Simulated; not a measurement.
# I8Pd2Li2, r2SCAN: a self-consistent calculation at fixed positions

Program: an electronic-structure code (development build), plane waves with its own PAW datasets. The cell is a known structure type with other elements put in, then strained and with its atoms displaced. It was generated, and needn't be a real material.

## Input

Lengths are in Å, energies in eV and positions fractional. Keys for the starting density, mixing and convergence are left out.

```yaml
crystal:
  lattice:
    - [11.246457, -0.000638, 5.968556]
    - [0.000537, 4.282228, -0.00147]
    - [-3.656578, -0.00251, 5.966921]
  atoms:
    - { symbol: I, position: [0.134813, 0.952591, 0.337247] }
    - { symbol: I, position: [0.374517, 0.465906, 0.162357] }
    - { symbol: I, position: [0.893263, 0.011204, 0.68518] }
    - { symbol: I, position: [0.599188, 0.507344, 0.82165] }
    - { symbol: Pd, position: [0.001712, 0.977074, 0.999943] }
    - { symbol: Pd, position: [0.49739, 0.47566, 0.49988] }
    - { symbol: I, position: [0.14377, 0.360957, 0.841892] }
    - { symbol: I, position: [0.372668, 0.876194, 0.651329] }
    - { symbol: I, position: [0.851434, 0.649478, 0.165488] }
    - { symbol: I, position: [0.641022, 0.121186, 0.298786] }
    - { symbol: Li, position: [0.004715, 0.499088, 0.489233] }
    - { symbol: Li, position: [0.495224, 0.031232, 0.007087] }
kpoints:
  mp_grid: { grid: [2, 4, 3], shift: [0.5, 0.0, 0.5] }
magnetization:
  spin_polarized: false
scf:
  occupations: { method: fermi_dirac }
  lower_state_search: "off"
hamiltonian:
  pseudopotentials: { kind: paw }
  xc: r2scan
basis:
  ecutwfc: 500
```

## Result

- Free energy: -74611.7157 eV per cell, -6217.6430 eV per atom (its zero depends on the PAW datasets)
- Energy extrapolated to zero smearing: -74611.5478 eV per cell
- Valence electrons: 178
- k-points at the start of the run: 12
- Spin: not polarised

Electrons near each atom are the smooth valence density's integral over a sphere (radii in Å: I 1.40, Pd 1.40, Li 1.40). The spheres may overlap, only waves up to 11 Å⁻¹ are summed, and the values aren't ionic charges.

| Atom | Electrons |
|---|---|
| I 1 | 15.06 |
| I 2 | 15.08 |
| I 3 | 15.11 |
| I 4 | 15.12 |
| Pd 5 | 17.17 |
| Pd 6 | 17.21 |
| I 7 | 15.03 |
| I 8 | 15.05 |
| I 9 | 15.04 |
| I 10 | 15.04 |
| Li 11 | 2.50 |
| Li 12 | 2.68 |

Long-wave Fourier components of the smooth valence density, as its integral over the cell times exp(-iG·r), in electrons:

| h k l | d, Å | Re | Im |
|---|---|---|---|
| 1 0 0 | 12.708 | -3.05 | -3.56 |
| 0 0 1 | 6.985 | 3.22 | -1.10 |
| 2 0 0 | 6.354 | 32.2 | 0.70 |
| 1 0 -1 | 6.287 | 20.2 | 1.91 |
| 1 0 1 | 5.967 | 29.5 | 3.77 |
| 2 0 -1 | 4.852 | 0.79 | -12.7 |
| 2 0 1 | 4.562 | -3.03 | 9.09 |
| 0 1 0 | 4.282 | 2.34 | 0.83 |
| 3 0 0 | 4.236 | -6.08 | 2.26 |
| 1 -1 0 | 4.058 | 40.1 | -5.88 |
| 1 1 0 | 4.058 | 36.9 | 8.37 |
| 3 0 -1 | 3.725 | 29.3 | 5.06 |
| 0 1 -1 | 3.652 | -8.76 | -0.30 |
| 0 1 1 | 3.650 | -4.07 | -2.69 |

This state isn't known to be the ground state.
